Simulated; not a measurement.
# S6Ag2Cl2Bi3, r2SCAN: a self-consistent calculation at fixed positions

Program: an electronic-structure code (development build), plane waves with its own PAW datasets. The cell is a crystal's, with a point defect. It was generated, and needn't be a real material.

## Input

Lengths are in Å, energies in eV and positions fractional. Keys for the starting density, mixing and convergence are left out.

```yaml
crystal:
  lattice:
    - [7.916492, 0.001454, 0.054433]
    - [0.000749, 4.082376, -0.013291]
    - [-2.443389, -0.035504, 10.836457]
  atoms:
    - { symbol: S, position: [0.061021, 0.250175, 0.154003] }
    - { symbol: S, position: [0.947515, 0.705318, 0.891248] }
    - { symbol: Ag, position: [0.053559, 0.184191, 0.397245] }
    - { symbol: Ag, position: [0.942437, 0.758294, 0.589792] }
    - { symbol: S, position: [0.646321, 0.226846, 0.558924] }
    - { symbol: S, position: [0.286728, 0.742477, 0.407799] }
    - { symbol: S, position: [0.196197, 0.251077, 0.665625] }
    - { symbol: S, position: [0.761721, 0.727614, 0.33131] }
    - { symbol: Cl, position: [0.610082, 0.223335, 0.909614] }
    - { symbol: Cl, position: [0.393372, 0.753151, 0.083437] }
    - { symbol: Bi, position: [0.550342, 0.305735, 0.342391] }
    - { symbol: Bi, position: [0.472252, 0.719765, 0.644283] }
    - { symbol: Bi, position: [0.828628, 0.799977, 0.090245] }
kpoints:
  mp_grid: { grid: [3, 5, 2], shift: [0.5, 0.5, 0.0] }
magnetization:
  spin_polarized: false
scf:
  occupations: { method: methfessel_paxton, width: 0.1452 }
  lower_state_search: "off"
hamiltonian:
  pseudopotentials: { kind: paw }
  xc: r2scan
basis:
  ecutwfc: 500
```

## Result

- Free energy: -60043.0638 eV per cell, -4618.6972 eV per atom (its zero depends on the PAW datasets)
- Energy extrapolated to zero smearing: -60043.0571 eV per cell
- Valence electrons: 133
- k-points at the start of the run: 16
- Spin: not polarised

Electrons near each atom are the smooth valence density's integral over a sphere (radii in Å: S 1.32, Ag 1.40, Cl 1.28, Bi 1.40). The spheres may overlap, only waves up to 11 Å⁻¹ are summed, and the values aren't ionic charges.

| Atom | Electrons |
|---|---|
| S 1 | 5.10 |
| S 2 | 4.92 |
| Ag 3 | 17.85 |
| Ag 4 | 17.79 |
| S 5 | 5.42 |
| S 6 | 5.19 |
| S 7 | 5.05 |
| S 8 | 5.36 |
| Cl 9 | 6.10 |
| Cl 10 | 6.06 |
| Bi 11 | 12.78 |
| Bi 12 | 12.55 |
| Bi 13 | 12.62 |

Long-wave Fourier components of the smooth valence density, as its integral over the cell times exp(-iG·r), in electrons:

| h k l | d, Å | Re | Im |
|---|---|---|---|
| 0 0 1 | 10.853 | -31.0 | -11.4 |
| 1 0 0 | 7.735 | 11.6 | 12.8 |
| 1 0 -1 | 7.049 | -8.36 | 13.1 |
| 1 0 1 | 5.746 | -4.74 | 3.85 |
| 0 0 2 | 5.426 | 14.4 | -8.86 |
| 1 0 -2 | 4.968 | 8.06 | 8.33 |
| 0 1 0 | 4.082 | 4.22 | 11.2 |
| 1 0 2 | 4.054 | 15.2 | 2.28 |
| 2 0 -1 | 3.917 | -12.9 | 6.29 |
| 2 0 0 | 3.867 | 30.7 | 2.44 |
| 0 1 -1 | 3.829 | 16.6 | 9.32 |
| 0 1 1 | 3.813 | -16.6 | 3.48 |
| 0 0 3 | 3.618 | 23.5 | -3.94 |
| 1 -1 0 | 3.612 | 20.5 | -4.26 |

This state isn't known to be the ground state.
